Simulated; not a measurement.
# Sc4Pt6Si4, r2SCAN: a self-consistent calculation at fixed positions

Program: an electronic-structure code (development build), plane waves with its own PAW datasets. The cell is strained, with displaced atoms. It was generated, and needn't be a real material.

## Input

Lengths are in Å, energies in eV and positions fractional. Keys for the starting density, mixing and convergence are left out.

```yaml
crystal:
  lattice:
    - [6.592771, -0.023053, -0.008598]
    - [-0.031519, 8.879969, -0.070847]
    - [-0.005461, -0.032912, 4.114765]
  atoms:
    - { symbol: Sc, position: [0.391308, 0.166584, 0.004579] }
    - { symbol: Sc, position: [0.590155, 0.828162, 0.005259] }
    - { symbol: Sc, position: [0.896887, 0.325472, 0.99494] }
    - { symbol: Sc, position: [0.114518, 0.673011, 0.001648] }
    - { symbol: Pt, position: [0.196019, 0.415116, 0.490641] }
    - { symbol: Pt, position: [0.807472, 0.587975, 0.497817] }
    - { symbol: Pt, position: [0.690842, 0.08381, 0.490944] }
    - { symbol: Pt, position: [0.304975, 0.911587, 0.499972] }
    - { symbol: Pt, position: [0.99616, 0.001997, 0.992337] }
    - { symbol: Pt, position: [0.50698, 0.49609, 0.004434] }
    - { symbol: Si, position: [0.082918, 0.153305, 0.507739] }
    - { symbol: Si, position: [0.927614, 0.850946, 0.504447] }
    - { symbol: Si, position: [0.577079, 0.34603, 0.500007] }
    - { symbol: Si, position: [0.421691, 0.648353, 0.490971] }
kpoints:
  mp_grid: { grid: [3, 2, 5], shift: [0.5, 0.5, 0.0] }
magnetization:
  spin_polarized: false
scf:
  occupations: { method: methfessel_paxton, width: 0.0357 }
  lower_state_search: "off"
hamiltonian:
  pseudopotentials: { kind: paw }
  xc: r2scan
basis:
  ecutwfc: 500
```

## Result

- Free energy: -86356.4168 eV per cell, -6168.3155 eV per atom (its zero depends on the PAW datasets)
- Energy extrapolated to zero smearing: -86356.4164 eV per cell
- Valence electrons: 168
- k-points at the start of the run: 15
- Spin: not polarised

Electrons near each atom are the smooth valence density's integral over a sphere (radii in Å: Sc 1.40, Pt 1.40, Si 1.40). The spheres may overlap, only waves up to 11 Å⁻¹ are summed, and the values aren't ionic charges.

| Atom | Electrons |
|---|---|
| Sc 1 | 9.44 |
| Sc 2 | 9.44 |
| Sc 3 | 9.43 |
| Sc 4 | 9.42 |
| Pt 5 | 17.09 |
| Pt 6 | 17.04 |
| Pt 7 | 17.06 |
| Pt 8 | 17.10 |
| Pt 9 | 17.20 |
| Pt 10 | 17.19 |
| Si 11 | 3.70 |
| Si 12 | 3.72 |
| Si 13 | 3.71 |
| Si 14 | 3.74 |

Long-wave Fourier components of the smooth valence density, as its integral over the cell times exp(-iG·r), in electrons:

| h k l | d, Å | Re | Im |
|---|---|---|---|
| 0 1 0 | 8.879 | 0.54 | 0.07 |
| 1 0 0 | 6.593 | -0.91 | -0.79 |
| 1 -1 0 | 5.311 | 3.53 | 0.18 |
| 1 1 0 | 5.275 | 5.15 | -0.71 |
| 0 2 0 | 4.439 | 33.8 | 0.05 |
| 0 0 1 | 4.114 | -3.98 | -1.78 |
| 0 1 -1 | 3.756 | 0.59 | -1.90 |
| 0 1 1 | 3.711 | 0.10 | 0.09 |
| 1 -2 0 | 3.695 | -25.0 | 2.29 |
| 1 2 0 | 3.670 | 24.2 | 0.27 |
| 1 0 -1 | 3.495 | -0.22 | -1.49 |
| 1 0 1 | 3.486 | -0.39 | 1.64 |
| 2 0 0 | 3.296 | -2.23 | -0.34 |
| 1 -1 1 | 3.264 | 24.8 | 0.77 |

This state isn't known to be the ground state.
